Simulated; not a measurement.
# Ge2Zn2Na4, PBE: a self-consistent calculation at fixed positions

Program: an electronic-structure code (development build), plane waves with its own PAW datasets. The cell is strained, with displaced atoms. It was generated, and needn't be a real material.

## Input

Lengths are in Å, energies in eV and positions fractional. Keys for the starting density, mixing and convergence are left out.

```yaml
crystal:
  lattice:
    - [4.465012, 3.905894, -0.194148]
    - [4.398807, -3.823874, -0.1103]
    - [0.182168, 0.062155, -5.523949]
  atoms:
    - { symbol: Ge, position: [0.756036, 0.24657, 0.774597] }
    - { symbol: Ge, position: [0.231439, 0.725596, 0.254191] }
    - { symbol: Zn, position: [0.490065, 0.522477, 0.00773] }
    - { symbol: Zn, position: [0.514476, 0.469271, 0.497018] }
    - { symbol: Na, position: [0.293375, 0.03077, 0.745838] }
    - { symbol: Na, position: [0.680113, 0.974878, 0.226989] }
    - { symbol: Na, position: [0.05213, 0.290605, 0.237253] }
    - { symbol: Na, position: [0.971563, 0.685717, 0.757638] }
kpoints:
  mp_grid: { grid: [3, 3, 3], shift: [0.5, 0.5, 0.5] }
magnetization:
  spin_polarized: false
scf:
  occupations: { method: cold, width: 0.2437 }
  lower_state_search: "off"
hamiltonian:
  pseudopotentials: { kind: paw }
  xc: pbe
basis:
  ecutwfc: 420
```

## Result

- Free energy: -21174.4301 eV per cell, -2646.8038 eV per atom (its zero depends on the PAW datasets)
- Energy extrapolated to zero smearing: -21174.4301 eV per cell
- Valence electrons: 88
- k-points at the start of the run: 14
- Spin: not polarised

Electrons near each atom are the smooth valence density's integral over a sphere (radii in Å: Ge 1.40, Zn 1.40, Na 1.40). The spheres may overlap, only waves up to 11 Å⁻¹ are summed, and the values aren't ionic charges.

| Atom | Electrons |
|---|---|
| Ge 1 | 12.96 |
| Ge 2 | 13.02 |
| Zn 3 | 11.40 |
| Zn 4 | 11.24 |
| Na 5 | 8.25 |
| Na 6 | 8.24 |
| Na 7 | 8.26 |
| Na 8 | 8.25 |

Long-wave Fourier components of the smooth valence density, as its integral over the cell times exp(-iG·r), in electrons:

| h k l | d, Å | Re | Im |
|---|---|---|---|
| 1 0 0 | 5.869 | -9.52 | -1.24 |
| 0 1 0 | 5.773 | -12.1 | -1.36 |
| 0 0 1 | 5.513 | 3.53 | -0.76 |
| 1 1 0 | 4.424 | 26.7 | 2.64 |
| 1 0 1 | 4.146 | -12.1 | 2.76 |
| 0 1 1 | 4.044 | 11.6 | 2.76 |
| 0 1 -1 | 3.933 | -10.3 | -0.44 |
| 1 0 -1 | 3.902 | 12.6 | 0.39 |
| 1 -1 0 | 3.864 | -7.54 | 0.24 |
| 1 1 1 | 3.569 | 3.69 | -0.54 |
| 1 1 -1 | 3.343 | -2.84 | -1.26 |
| 1 -1 1 | 3.196 | 25.1 | 4.54 |
| 1 -1 -1 | 3.133 | -27.8 | 6.72 |
| 2 0 0 | 2.934 | -0.76 | -5.31 |

This state isn't known to be the ground state.
